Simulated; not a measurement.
# Sc2B2O8, RPBE: a self-consistent calculation at fixed positions

Program: an electronic-structure code (development build), plane waves with its own PAW datasets. The cell is a known structure type with other elements put in, at an estimated volume. It was generated, and needn't be a real material.

## Input

Lengths are in Å, energies in eV and positions fractional. Keys for the starting density, mixing and convergence are left out.

```yaml
crystal:
  lattice:
    - [-3.189283, 3.189283, 2.810465]
    - [3.189283, -3.189283, 2.810465]
    - [3.189283, 3.189283, -2.810465]
  atoms:
    - { symbol: Sc, position: [0.875, 0.125, 0.75] }
    - { symbol: Sc, position: [0.125, 0.875, 0.25] }
    - { symbol: B, position: [0.625, 0.375, 0.25] }
    - { symbol: B, position: [0.375, 0.625, 0.75] }
    - { symbol: O, position: [0.2706, 0.1994, 0.0712] }
    - { symbol: O, position: [0.1994, 0.6282, 0.9288] }
    - { symbol: O, position: [0.6282, 0.1994, 0.4288] }
    - { symbol: O, position: [0.1994, 0.2706, 0.5712] }
    - { symbol: O, position: [0.7294, 0.8006, 0.9288] }
    - { symbol: O, position: [0.8006, 0.7294, 0.4288] }
    - { symbol: O, position: [0.3718, 0.8006, 0.5712] }
    - { symbol: O, position: [0.8006, 0.3718, 0.0712] }
kpoints:
  mp_grid: { grid: [4, 4, 4], shift: [0.0, 0.0, 0.0] }
magnetization:
  spin_polarized: false
scf:
  occupations: { method: tetrahedron }
  lower_state_search: "off"
hamiltonian:
  pseudopotentials: { kind: paw }
  xc: rpbe
basis:
  ecutwfc: 420
```

## Result

- Free energy: -9151.9279 eV per cell, -762.6607 eV per atom (its zero depends on the PAW datasets)
- Valence electrons: 76
- k-points at the start of the run: 13
- Spin: not polarised

Electrons near each atom are the smooth valence density's integral over a sphere (radii in Å: Sc 1.40, B 1.15, O 0.95). The spheres may overlap, only waves up to 11 Å⁻¹ are summed, and the values aren't ionic charges.

| Atom | Electrons |
|---|---|
| Sc 1 | 10.21 |
| Sc 2 | 10.21 |
| B 3 | 4.61 |
| B 4 | 4.61 |
| O 5 | 5.71 |
| O 6 | 5.71 |
| O 7 | 5.71 |
| O 8 | 5.71 |
| O 9 | 5.71 |
| O 10 | 5.71 |
| O 11 | 5.71 |
| O 12 | 5.71 |

Long-wave Fourier components of the smooth valence density, as its integral over the cell times exp(-iG·r), in electrons:

| h k l | d, Å | Re | Im |
|---|---|---|---|
| 0 1 -1 | 4.217 | -6.64 | 0.00 |
| 1 0 0 | 4.217 | 6.64 | 0.00 |
| 0 1 0 | 4.217 | 6.64 | 0.00 |
| 1 0 -1 | 4.217 | 6.64 | 0.00 |
| 1 -1 1 | 3.189 | -22.6 | 0.00 |
| 1 -1 -1 | 3.189 | 22.6 | 0.00 |
| 1 0 1 | 2.544 | 3.07 | 0.00 |
| 0 1 1 | 2.544 | -3.07 | 0.00 |
| 0 1 -2 | 2.544 | 3.07 | 0.00 |
| 1 0 -2 | 2.544 | 3.07 | 0.00 |
| 1 -2 0 | 2.544 | 3.07 | 0.00 |
| 1 -2 1 | 2.544 | 3.07 | 0.00 |
| 2 -1 0 | 2.544 | 3.07 | 0.00 |
| 2 -1 -1 | 2.544 | -3.07 | 0.00 |

This state isn't known to be the ground state.
